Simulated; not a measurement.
# Gd2O3, a composed functional: a self-consistent calculation at fixed positions

Program: an electronic-structure code (development build), plane waves with its own PAW datasets. The cell is a known structure type with other elements put in, at an estimated volume. It was generated, and needn't be a real material.

## Input

Lengths are in Å, energies in eV and positions fractional. Keys for the starting density, mixing and convergence are left out.

```yaml
crystal:
  lattice:
    - [3.896368, 0.0, 0.0]
    - [-1.948184, 3.374354, 0.0]
    - [0.0, 0.0, 6.067626]
  atoms:
    - { symbol: Gd, position: [0.3333, 0.6667, 0.25], spin: 7.0 }
    - { symbol: Gd, position: [0.6667, 0.3333, 0.75], spin: 7.0 }
    - { symbol: O, position: [0.25, 0.25, 0.0], spin: 0.0 }
    - { symbol: O, position: [0.75, 0.0, 0.0], spin: 0.0 }
    - { symbol: O, position: [0.0, 0.75, 0.0], spin: 0.0 }
kpoints:
  mp_grid: { grid: [5, 5, 3], shift: [0, 0, 0] }
magnetization:
  spin_polarized: true
scf:
  occupations: { method: fermi_dirac, width: 0.0294 }
hamiltonian:
  pseudopotentials: { kind: paw }
  xc:
    exchange: pbe
    correlation: pbe
    exx: { coeff: 0.437, omega: 0.255 }
basis:
  ecutwfc: 420
```

## Result

- Free energy: -20369.4703 eV per cell, -4073.8941 eV per atom (its zero depends on the PAW datasets)
- Energy extrapolated to zero smearing: -20369.4696 eV per cell
- Valence electrons: 54
- k-points at the start of the run: 24
- Spin: collinear
- Total spin moment of the cell: about 12.0 μB

Electrons near each atom are the smooth valence density's integral over a sphere (radii in Å: Gd 1.40, O 0.95). The spheres may overlap, only waves up to 11 Å⁻¹ are summed, and the values aren't ionic charges. The spin moments are the program's own, from other spheres that don't overlap.

| Atom | Electrons | Spin moment, μB |
|---|---|---|
| Gd 1 | 15.94 | 6.84 |
| Gd 2 | 15.94 | 6.84 |
| O 3 | 5.80 | -0.71 |
| O 4 | 5.80 | -0.71 |
| O 5 | 5.80 | -0.71 |

Long-wave Fourier components of the smooth valence density, as its integral over the cell times exp(-iG·r), in electrons:

| h k l | d, Å | Re | Im |
|---|---|---|---|
| 0 0 1 | 6.068 | 16.8 | 0.00 |
| 0 1 0 | 3.374 | -6.70 | 0.00 |
| 1 0 0 | 3.374 | -6.70 | 0.00 |
| 1 -1 0 | 3.374 | -6.72 | 0.00 |
| 0 0 2 | 3.034 | -7.18 | 0.00 |
| 0 1 1 | 2.949 | 22.0 | 0.00 |
| 0 1 -1 | 2.949 | -13.7 | 0.00 |
| 1 0 1 | 2.949 | -13.7 | 0.00 |
| 1 0 -1 | 2.949 | 22.0 | 0.00 |
| 1 -1 1 | 2.949 | 22.0 | 0.00 |
| 1 -1 -1 | 2.949 | -13.7 | 0.00 |
| 0 1 2 | 2.256 | 11.1 | 0.00 |
| 0 1 -2 | 2.256 | 11.2 | 0.00 |
| 1 0 2 | 2.256 | 11.2 | 0.00 |

This state isn't known to be the ground state.
